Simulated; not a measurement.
# Ir3OGe, a composed functional: a self-consistent calculation at fixed positions

Program: an electronic-structure code (development build), plane waves with its own PAW datasets. The cell is a known structure type with other elements put in, at an estimated volume. It was generated, and needn't be a real material.

## Input

Lengths are in Å, energies in eV and positions fractional. Keys for the starting density, mixing and convergence are left out.

```yaml
crystal:
  lattice:
    - [4.17074573, 0.0, 0.0]
    - [0.0, 4.17074573, 0.0]
    - [0.0, 0.0, 4.17074573]
  atoms:
    - { symbol: Ir, position: [0.5, 0.5, 0.0] }
    - { symbol: Ir, position: [0.0, 0.5, 0.5] }
    - { symbol: Ir, position: [0.5, 0.0, 0.5] }
    - { symbol: O, position: [0.5, 0.5, 0.5] }
    - { symbol: Ge, position: [0.0, 0.0, 0.0] }
kpoints:
  mp_grid: { grid: [4, 4, 4], shift: [0.0, 0.0, 0.0] }
magnetization:
  spin_polarized: false
scf:
  occupations: { method: fermi_dirac, width: 0.0154 }
  lower_state_search: "off"
hamiltonian:
  pseudopotentials: { kind: paw }
  xc: { exchange: r2scan, correlation: pbe }
basis:
  ecutwfc: 500
```

## Result

- Free energy: -40704.1559 eV per cell, -8140.8312 eV per atom (its zero depends on the PAW datasets)
- Energy extrapolated to zero smearing: -40704.1531 eV per cell
- Valence electrons: 71
- k-points at the start of the run: 10
- Spin: not polarised

Electrons near each atom are the smooth valence density's integral over a sphere (radii in Å: Ir 1.40, O 0.95, Ge 1.40). The spheres may overlap, only waves up to 11 Å⁻¹ are summed, and the values aren't ionic charges.

| Atom | Electrons |
|---|---|
| Ir 1 | 15.98 |
| Ir 2 | 15.98 |
| Ir 3 | 15.98 |
| O 4 | 5.86 |
| Ge 5 | 12.73 |

Long-wave Fourier components of the smooth valence density, as its integral over the cell times exp(-iG·r), in electrons:

| h k l | d, Å | Re | Im |
|---|---|---|---|
| 0 0 1 | 4.171 | -6.33 | 0.00 |
| 0 1 0 | 4.171 | -6.33 | 0.00 |
| 1 0 0 | 4.171 | -6.33 | 0.00 |
| 0 1 1 | 2.949 | 3.77 | 0.00 |
| 0 1 -1 | 2.949 | 3.77 | 0.00 |
| 1 0 1 | 2.949 | 3.77 | 0.00 |
| 1 0 -1 | 2.949 | 3.77 | 0.00 |
| 1 1 0 | 2.949 | 3.77 | 0.00 |
| 1 -1 0 | 2.949 | 3.77 | 0.00 |
| 1 1 1 | 2.408 | 27.8 | 0.00 |
| 1 1 -1 | 2.408 | 27.8 | 0.00 |
| 1 -1 1 | 2.408 | 27.8 | 0.00 |
| 1 -1 -1 | 2.408 | 27.8 | 0.00 |
| 0 0 2 | 2.085 | 29.2 | 0.00 |

This state isn't known to be the ground state.
